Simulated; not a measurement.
# Lu2Si2Al, a composed functional: a self-consistent calculation at fixed positions

Program: an electronic-structure code (development build), plane waves with its own PAW datasets. The cell is strained, with displaced atoms. It was generated, and needn't be a real material.

## Input

Lengths are in Å, energies in eV and positions fractional. Keys for the starting density, mixing and convergence are left out.

```yaml
crystal:
  lattice:
    - [-0.021044, -0.001594, 3.991869]
    - [4.135909, -2.838005, 1.97493]
    - [4.155425, 2.835733, -2.019195]
  atoms:
    - { symbol: Lu, position: [0.514804, 0.703365, 0.718888] }
    - { symbol: Lu, position: [0.497708, 0.291677, 0.291814] }
    - { symbol: Si, position: [0.815394, 0.710178, 0.313198] }
    - { symbol: Si, position: [0.226023, 0.284842, 0.705805] }
    - { symbol: Al, position: [0.997412, 0.00532, 0.004419] }
kpoints:
  mp_grid: { grid: [6, 4, 4], shift: [0.0, 0.0, 0.5] }
magnetization:
  spin_polarized: false
scf:
  occupations: { method: fermi_dirac }
  lower_state_search: "off"
hamiltonian:
  pseudopotentials: { kind: paw }
  xc: { exchange: r2scan, correlation: pbe }
basis:
  ecutwfc: 500
```

## Result

- Free energy: -31305.3893 eV per cell, -6261.0779 eV per atom (its zero depends on the PAW datasets)
- Energy extrapolated to zero smearing: -31305.3556 eV per cell
- Valence electrons: 61
- k-points at the start of the run: 48
- Spin: not polarised

Electrons near each atom are the smooth valence density's integral over a sphere (radii in Å: Lu 1.40, Si 1.40, Al 1.40). The spheres may overlap, only waves up to 11 Å⁻¹ are summed, and the values aren't ionic charges.

| Atom | Electrons |
|---|---|
| Lu 1 | 22.95 |
| Lu 2 | 22.95 |
| Si 3 | 3.64 |
| Si 4 | 3.66 |
| Al 5 | 2.18 |

Long-wave Fourier components of the smooth valence density, as its integral over the cell times exp(-iG·r), in electrons:

| h k l | d, Å | Re | Im |
|---|---|---|---|
| 0 1 0 | 4.683 | -11.1 | -0.25 |
| 0 0 1 | 4.680 | -9.58 | 0.37 |
| 0 1 1 | 4.146 | -29.7 | 0.36 |
| 1 0 -1 | 3.612 | 8.12 | 0.24 |
| 1 1 0 | 3.582 | 5.96 | 0.19 |
| 1 1 -1 | 3.266 | -34.5 | -0.40 |
| 1 0 0 | 3.263 | -34.4 | 1.33 |
| 0 1 -1 | 2.836 | 31.9 | 1.49 |
| 1 0 -2 | 2.576 | 27.7 | 0.76 |
| 1 -1 -1 | 2.575 | 26.7 | -0.57 |
| 1 2 0 | 2.555 | 27.5 | -0.25 |
| 1 1 1 | 2.553 | 28.3 | -1.68 |
| 0 2 1 | 2.485 | 21.3 | -0.06 |
| 0 1 2 | 2.484 | 19.9 | -1.00 |

This state isn't known to be the ground state.
